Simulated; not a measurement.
# O8S2Li2K2, r2SCAN: a self-consistent calculation at fixed positions

Program: an electronic-structure code (development build), plane waves with its own PAW datasets. The cell is strained, with displaced atoms. It was generated, and needn't be a real material.

## Input

Lengths are in Å, energies in eV and positions fractional. Keys for the starting density, mixing and convergence are left out.

```yaml
crystal:
  lattice:
    - [4.957167, -0.090771, -0.117465]
    - [-2.557194, 4.384883, 0.06581]
    - [-0.197233, 0.013723, 8.315866]
  atoms:
    - { symbol: O, position: [0.603869, 0.946879, 0.955204] }
    - { symbol: O, position: [0.657317, 0.600672, 0.464082] }
    - { symbol: O, position: [0.055109, 0.637065, 0.962075] }
    - { symbol: O, position: [0.375019, 0.037916, 0.445086] }
    - { symbol: O, position: [0.321193, 0.377212, 0.943899] }
    - { symbol: O, position: [0.948486, 0.361394, 0.448882] }
    - { symbol: S, position: [0.334364, 0.675658, 0.896803] }
    - { symbol: S, position: [0.661811, 0.340013, 0.405788] }
    - { symbol: Li, position: [0.356358, 0.670598, 0.518618] }
    - { symbol: Li, position: [0.66003, 0.321939, 0.003541] }
    - { symbol: K, position: [0.989079, 0.011387, 0.198023] }
    - { symbol: K, position: [0.997177, 0.96251, 0.7019] }
    - { symbol: O, position: [0.333547, 0.680796, 0.742372] }
    - { symbol: O, position: [0.673802, 0.337824, 0.237139] }
kpoints:
  mp_grid: { grid: [4, 4, 2], shift: [0.5, 0.5, 0.5] }
magnetization:
  spin_polarized: false
scf:
  occupations: { method: fermi_dirac }
  lower_state_search: "off"
hamiltonian:
  pseudopotentials: { kind: paw }
  xc: r2scan
basis:
  ecutwfc: 500
```

## Result

- Free energy: -9860.3095 eV per cell, -704.3078 eV per atom (its zero depends on the PAW datasets)
- Energy extrapolated to zero smearing: -9860.3095 eV per cell
- Valence electrons: 84
- k-points at the start of the run: 16
- Spin: not polarised

Electrons near each atom are the smooth valence density's integral over a sphere (radii in Å: O 0.95, S 1.32, Li 1.40, K 1.40). The spheres may overlap, only waves up to 11 Å⁻¹ are summed, and the values aren't ionic charges.

| Atom | Electrons |
|---|---|
| O 1 | 6.13 |
| O 2 | 6.08 |
| O 3 | 6.10 |
| O 4 | 5.98 |
| O 5 | 5.97 |
| O 6 | 6.14 |
| S 7 | 11.83 |
| S 8 | 11.20 |
| Li 9 | 4.28 |
| Li 10 | 4.22 |
| K 11 | 7.86 |
| K 12 | 7.87 |
| O 13 | 6.35 |
| O 14 | 6.13 |

Long-wave Fourier components of the smooth valence density, as the integral over the cell of the density times exp(-iG·r), in electrons:

| h k l | d, Å | Re | Im |
|---|---|---|---|
| 0 0 1 | 8.309 | 0.34 | 0.39 |
| 1 -1 0 | 4.369 | -3.36 | -0.77 |
| 0 1 0 | 4.337 | -2.52 | 1.30 |
| 1 0 0 | 4.234 | -1.43 | -0.29 |
| 0 0 2 | 4.154 | 12.0 | 14.5 |
| 1 -1 -1 | 3.937 | 11.5 | 7.25 |
| 0 1 1 | 3.848 | -14.6 | 3.45 |
| 0 1 -1 | 3.842 | 16.2 | 3.50 |
| 1 0 -1 | 3.834 | -13.5 | -4.84 |
| 1 -1 1 | 3.800 | -13.1 | 7.78 |
| 1 0 1 | 3.714 | 14.4 | -6.16 |
| 1 -1 -2 | 3.077 | -8.80 | 9.86 |
| 1 0 -2 | 3.026 | -10.5 | 8.94 |
| 0 1 2 | 3.003 | -8.29 | -9.36 |

This state isn't known to be the ground state.
